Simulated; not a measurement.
# Pr4In2Ge4, r2SCAN: a self-consistent calculation at fixed positions

Program: an electronic-structure code (development build), plane waves with its own PAW datasets. The cell is a known structure type with other elements put in, at an estimated volume. It was generated, and needn't be a real material.

## Input

Lengths are in Å, energies in eV and positions fractional. Keys for the starting density, mixing and convergence are left out.

```yaml
crystal:
  lattice:
    - [7.428066, 0.0, 0.0]
    - [0.0, 7.428066, 0.0]
    - [0.0, 0.0, 4.280697]
  atoms:
    - { symbol: Pr, position: [0.17858, 0.67858, 0.5] }
    - { symbol: Pr, position: [0.32142, 0.17858, 0.5] }
    - { symbol: Pr, position: [0.82142, 0.32142, 0.5] }
    - { symbol: Pr, position: [0.67858, 0.82142, 0.5] }
    - { symbol: In, position: [0.0, 0.0, 0.0] }
    - { symbol: In, position: [0.5, 0.5, 0.0] }
    - { symbol: Ge, position: [0.37909, 0.87909, 0.0] }
    - { symbol: Ge, position: [0.12091, 0.37909, 0.0] }
    - { symbol: Ge, position: [0.62091, 0.12091, 0.0] }
    - { symbol: Ge, position: [0.87909, 0.62091, 0.0] }
kpoints:
  mp_grid: { grid: [3, 3, 4], shift: [0.5, 0.5, 0.5] }
magnetization:
  spin_polarized: false
scf:
  occupations: { method: methfessel_paxton, width: 0.0559 }
hamiltonian:
  pseudopotentials: { kind: paw }
  xc: r2scan
basis:
  ecutwfc: 500
```

## Result

- Free energy: -56232.1250 eV per cell, -5623.2125 eV per atom (its zero depends on the PAW datasets)
- Energy extrapolated to zero smearing: -56232.1239 eV per cell
- Valence electrons: 134
- k-points at the start of the run: 18 (the crystal's symmetry wasn't imposed)
- Spin: not polarised

Electrons near each atom are the smooth valence density's integral over a sphere (radii in Å: Pr 1.40, In 1.40, Ge 1.40). The spheres may overlap, only waves up to 11 Å⁻¹ are summed, and the values aren't ionic charges.

| Atom | Electrons |
|---|---|
| Pr 1 | 10.43 |
| Pr 2 | 10.43 |
| Pr 3 | 10.43 |
| Pr 4 | 10.43 |
| In 5 | 11.44 |
| In 6 | 11.44 |
| Ge 7 | 13.11 |
| Ge 8 | 13.11 |
| Ge 9 | 13.11 |
| Ge 10 | 13.11 |

Long-wave Fourier components of the smooth valence density, as its integral over the cell times exp(-iG·r), in electrons:

| h k l | d, Å | Re | Im |
|---|---|---|---|
| 1 1 0 | 5.252 | -11.6 | 0.00 |
| 1 -1 0 | 5.252 | -11.6 | 0.00 |
| 0 0 1 | 4.281 | 32.2 | 0.00 |
| 0 2 0 | 3.714 | 2.04 | 0.00 |
| 2 0 0 | 3.714 | 2.05 | 0.00 |
| 1 2 0 | 3.322 | 10.5 | 0.00 |
| 1 -2 0 | 3.322 | -10.5 | 0.00 |
| 2 1 0 | 3.322 | -10.5 | 0.00 |
| 2 -1 0 | 3.322 | 10.5 | 0.00 |
| 1 1 1 | 3.318 | -0.33 | 0.00 |
| 1 1 -1 | 3.318 | -0.34 | 0.00 |
| 1 -1 1 | 3.318 | -0.34 | 0.00 |
| 1 -1 -1 | 3.318 | -0.33 | 0.00 |
| 0 2 1 | 2.805 | 28.4 | 0.00 |

This state isn't known to be the ground state.
